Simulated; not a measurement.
# FB2Rh2, a composed functional: a self-consistent calculation at fixed positions

Program: an electronic-structure code (development build), plane waves with its own PAW datasets. The cell is a known structure type with other elements put in, at an estimated volume. It was generated, and needn't be a real material.

## Input

Lengths are in Å, energies in eV and positions fractional. Keys for the starting density, mixing and convergence are left out.

```yaml
crystal:
  lattice:
    - [0.0, 3.42782676, 0.0]
    - [3.42782676, 0.0, 0.0]
    - [1.71391338, 1.71391338, -4.25845687]
  atoms:
    - { symbol: F, position: [0.0, 0.0, 0.0] }
    - { symbol: B, position: [0.373, 0.373, 0.254] }
    - { symbol: B, position: [0.627, 0.627, 0.746] }
    - { symbol: Rh, position: [0.75, 0.25, 0.5] }
    - { symbol: Rh, position: [0.25, 0.75, 0.5] }
kpoints:
  mp_grid: { grid: [6, 6, 4], shift: [0.0, 0.0, 0.5] }
magnetization:
  spin_polarized: false
scf:
  occupations: { method: fermi_dirac }
  lower_state_search: "off"
hamiltonian:
  pseudopotentials: { kind: paw }
  xc: { exchange: { slater: 0.15, pbe: 0.85 }, correlation: lyp }
basis:
  ecutwfc: 420
```

## Result

- Free energy: -13856.8113 eV per cell, -2771.3623 eV per atom (its zero depends on the PAW datasets)
- Energy extrapolated to zero smearing: -13856.7602 eV per cell
- Valence electrons: 47
- k-points at the start of the run: 42
- Spin: not polarised

Electrons near each atom are the smooth valence density's integral over a sphere (radii in Å: F 0.96, B 1.15, Rh 1.40). The spheres may overlap, only waves up to 11 Å⁻¹ are summed, and the values aren't ionic charges.

| Atom | Electrons |
|---|---|
| F 1 | 6.61 |
| B 2 | 3.35 |
| B 3 | 3.35 |
| Rh 4 | 17.34 |
| Rh 5 | 17.34 |

Long-wave Fourier components of the smooth valence density, as its integral over the cell times exp(-iG·r), in electrons:

| h k l | d, Å | Re | Im |
|---|---|---|---|
| 0 0 1 | 4.258 | -20.4 | 0.00 |
| 0 1 0 | 3.180 | 3.55 | 0.00 |
| 1 0 0 | 3.180 | 3.55 | 0.00 |
| 0 1 1 | 3.180 | 3.55 | 0.00 |
| 1 0 1 | 3.180 | 3.55 | 0.00 |
| 1 1 1 | 2.424 | -10.8 | 0.00 |
| 1 -1 0 | 2.424 | -10.8 | 0.00 |
| 0 1 -1 | 2.187 | 5.60 | 0.00 |
| 1 0 -1 | 2.187 | 5.60 | 0.00 |
| 0 1 2 | 2.187 | 5.60 | 0.00 |
| 1 0 2 | 2.187 | 5.60 | 0.00 |
| 0 0 2 | 2.129 | 17.8 | 0.00 |
| 1 1 0 | 2.107 | 18.5 | 0.00 |
| 1 1 2 | 2.107 | 18.5 | 0.00 |

This state isn't known to be the ground state.
